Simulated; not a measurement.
# La2Fe2As2O2, r2SCAN: a self-consistent calculation at fixed positions

Program: an electronic-structure code (development build), plane waves with its own PAW datasets. The cell is strained, with displaced atoms. It was generated, and needn't be a real material.

## Input

Lengths are in Å, energies in eV and positions fractional. Keys for the starting density, mixing and convergence are left out.

```yaml
crystal:
  lattice:
    - [3.923087, 0.012082, 0.03499]
    - [0.012082, 3.887865, 0.065573]
    - [0.075791, 0.142038, 8.665655]
  atoms:
    - { symbol: La, position: [0.253792, 0.239187, 0.136405] }
    - { symbol: La, position: [0.757929, 0.739411, 0.856847] }
    - { symbol: Fe, position: [0.746426, 0.242621, 0.497931] }
    - { symbol: Fe, position: [0.249156, 0.735153, 0.497579] }
    - { symbol: As, position: [0.240381, 0.257466, 0.651865] }
    - { symbol: As, position: [0.723304, 0.757128, 0.359703] }
    - { symbol: O, position: [0.741627, 0.238432, 0.009069] }
    - { symbol: O, position: [0.26139, 0.769656, 0.995224] }
kpoints:
  mp_grid: { grid: [5, 5, 2], shift: [0.0, 0.0, 0.0] }
magnetization:
  spin_polarized: false
scf:
  occupations: { method: fermi_dirac }
  lower_state_search: "off"
hamiltonian:
  pseudopotentials: { kind: paw }
  xc: r2scan
basis:
  ecutwfc: 500
```

## Result

- Free energy: -32376.3972 eV per cell, -4047.0497 eV per atom (its zero depends on the PAW datasets)
- Energy extrapolated to zero smearing: -32376.3364 eV per cell
- Valence electrons: 96
- k-points at the start of the run: 26
- Spin: not polarised

Electrons near each atom are the smooth valence density's integral over a sphere (radii in Å: La 1.40, Fe 1.40, As 1.40, O 0.95). The spheres may overlap, only waves up to 11 Å⁻¹ are summed, and the values aren't ionic charges.

| Atom | Electrons |
|---|---|
| La 1 | 8.45 |
| La 2 | 8.36 |
| Fe 3 | 16.09 |
| Fe 4 | 16.14 |
| As 5 | 14.50 |
| As 6 | 14.64 |
| O 7 | 5.82 |
| O 8 | 5.82 |

Long-wave Fourier components of the smooth valence density, as its integral over the cell times exp(-iG·r), in electrons:

| h k l | d, Å | Re | Im |
|---|---|---|---|
| 0 0 1 | 8.661 | -24.0 | 0.29 |
| 0 0 2 | 4.330 | 28.9 | 0.81 |
| 1 0 0 | 3.923 | -1.96 | -0.17 |
| 0 1 0 | 3.886 | 0.40 | -0.09 |
| 1 0 1 | 3.597 | 10.5 | 1.57 |
| 0 1 1 | 3.590 | 10.9 | -2.17 |
| 1 0 -1 | 3.550 | -9.54 | -3.04 |
| 0 1 -1 | 3.502 | -7.76 | 0.52 |
| 0 1 2 | 2.941 | -27.2 | 1.39 |
| 1 0 2 | 2.933 | -26.4 | -0.82 |
| 0 0 3 | 2.887 | -2.00 | -3.72 |
| 1 0 -2 | 2.882 | 24.6 | 2.97 |
| 0 1 -2 | 2.846 | 27.1 | 0.68 |
| 1 1 0 | 2.769 | 4.31 | 0.01 |

This state isn't known to be the ground state.
